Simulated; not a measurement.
# Co2TaGa, PBE: a self-consistent calculation at fixed positions

Program: an electronic-structure code (development build), plane waves with its own PAW datasets. The cell is strained, with displaced atoms. It was generated, and needn't be a real material.

## Input

Lengths are in Å, energies in eV and positions fractional. Keys for the starting density, mixing and convergence are left out.

```yaml
crystal:
  lattice:
    - [0.027395, 2.996669, 3.005934]
    - [2.961722, 0.01947, 3.013859]
    - [2.97547, 3.018342, 0.005722]
  atoms:
    - { symbol: Co, position: [0.198763, 0.307316, 0.246499], spin: 3, spin_axis: [1.0, 0.0, 0.0] }
    - { symbol: Co, position: [0.754396, 0.727773, 0.781273], spin: 3, spin_axis: [-0.5, 0.86602, 0.0] }
    - { symbol: Ta, position: [0.54498, 0.476945, 0.472688] }
    - { symbol: Ga, position: [0.026626, 0.007856, 0.969285] }
kpoints:
  mp_grid: { grid: [5, 5, 5], shift: [0.5, 0.0, 0.5] }
magnetization:
  noncollinear: true
  spin_orbit: false
scf:
  occupations: { method: fermi_dirac, width: 0.1461 }
hamiltonian:
  pseudopotentials: { kind: paw }
  xc: pbe
basis:
  ecutwfc: 420
```

## Result

- Free energy: -23968.4351 eV per cell, -5992.1088 eV per atom (its zero depends on the PAW datasets)
- Energy extrapolated to zero smearing: -23968.3246 eV per cell
- Valence electrons: 60
- k-points at the start of the run: 63
- Spin: spinor wavefunctions
- Total spin moment of the cell: about (0.5, 0.9, 0.0) μB

Electrons near each atom are the smooth valence density's integral over a sphere (radii in Å: Co 1.39, Ta 1.40, Ga 1.40). The spheres may overlap, only waves up to 11 Å⁻¹ are summed, and the values aren't ionic charges. The spin moments are the program's own, under a smooth weight round each atom that overlaps its neighbours', so an atom can show some of a neighbour's spin and they needn't add up to the total.

| Atom | Electrons | Spin moment (x, y, z), μB |
|---|---|---|
| Co 1 | 17.18 | 0.21, 0.43, 0.00 |
| Co 2 | 17.12 | 0.23, 0.46, 0.00 |
| Ta 3 | 11.42 | -0.01, -0.02, 0.00 |
| Ga 4 | 12.50 | 0.01, 0.01, 0.00 |

Long-wave Fourier components of the smooth valence density, as the integral over the cell of the density times exp(-iG·r), in electrons:

| h k l | d, Å | Re | Im |
|---|---|---|---|
| 1 1 1 | 3.469 | 1.22 | -0.45 |
| 0 0 1 | 3.460 | 5.04 | 0.30 |
| 0 1 0 | 3.438 | -4.43 | -0.85 |
| 1 0 0 | 3.426 | 7.02 | 1.20 |
| 1 1 0 | 3.007 | -9.84 | -3.84 |
| 1 0 1 | 2.998 | -8.62 | -1.97 |
| 0 1 1 | 2.955 | -9.32 | 8.25 |
| 0 1 -1 | 2.124 | 29.7 | -2.27 |
| 2 1 1 | 2.122 | 30.3 | -0.40 |
| 1 1 2 | 2.119 | 30.5 | -0.73 |
| 1 2 1 | 2.112 | 30.3 | -2.97 |
| 1 0 -1 | 2.103 | 29.4 | 0.47 |
| 1 -1 0 | 2.090 | 27.9 | 2.23 |
| 2 2 1 | 1.814 | 2.74 | -1.21 |

This state isn't known to be the ground state.
